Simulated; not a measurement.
# Cd2Pd2, HSE06: a self-consistent calculation at fixed positions

Program: an electronic-structure code (development build), plane waves with its own PAW datasets. The cell is strained, with displaced atoms. It was generated, and needn't be a real material.

## Input

Lengths are in Å, energies in eV and positions fractional. Keys for the starting density, mixing and convergence are left out.

```yaml
crystal:
  lattice:
    - [3.023336, -0.004184, -3.632514]
    - [0.007265, 3.053162, 0.009546]
    - [3.044394, 0.018714, 3.650073]
  atoms:
    - { symbol: Cd, position: [0.006198, 0.997946, 0.009897] }
    - { symbol: Cd, position: [0.483926, 0.003859, 0.49622] }
    - { symbol: Pd, position: [0.999607, 0.493289, 0.503269] }
    - { symbol: Pd, position: [0.493715, 0.511803, 0.006846] }
kpoints:
  mp_grid: { grid: [2, 4, 2], shift: [0, 0, 0] }
magnetization:
  spin_polarized: false
scf:
  occupations: { method: fermi_dirac }
hamiltonian:
  pseudopotentials: { kind: paw }
  xc: hse06
basis:
  ecutwfc: 420
```

## Result

The hybrid ran on the mesh above. Its free energy and density were then corrected to a 4×6×4 mesh, by adding the change that a PBE run showed between the two meshes.

- Free energy: -30469.0043 eV per cell, -7617.2511 eV per atom (its zero depends on the PAW datasets)
- Valence electrons: 76
- k-points at the start of the run: 12
- Spin: not polarised

Electrons near each atom are the smooth valence density's integral over a sphere (radii in Å: Cd 1.40, Pd 1.40). The spheres may overlap, only waves up to 11 Å⁻¹ are summed, and the values aren't ionic charges.

| Atom | Electrons |
|---|---|
| Cd 1 | 18.89 |
| Cd 2 | 18.89 |
| Pd 3 | 17.34 |
| Pd 4 | 17.34 |

Long-wave Fourier components of the smooth valence density, as its integral over the cell times exp(-iG·r), in electrons:

| h k l | d, Å | Re | Im |
|---|---|---|---|
| 0 0 1 | 4.675 | -0.04 | -1.78 |
| 1 0 0 | 4.648 | 0.08 | -2.89 |
| 1 0 -1 | 3.641 | 3.41 | 0.10 |
| 0 1 0 | 3.053 | 3.57 | 0.23 |
| 1 0 1 | 3.034 | 3.36 | 0.58 |
| 0 1 1 | 2.565 | 0.05 | 0.82 |
| 1 -1 0 | 2.552 | 0.02 | -0.56 |
| 1 1 0 | 2.551 | 0.04 | -2.02 |
| 0 1 -1 | 2.547 | -0.04 | 2.41 |
| 1 -1 -1 | 2.347 | 40.2 | 2.49 |
| 0 0 2 | 2.337 | 40.1 | -2.00 |
| 1 1 -1 | 2.332 | 40.1 | 1.65 |
| 2 0 0 | 2.324 | 39.7 | 2.10 |
| 1 0 -2 | 2.258 | 0.04 | -0.39 |

This state isn't known to be the ground state.
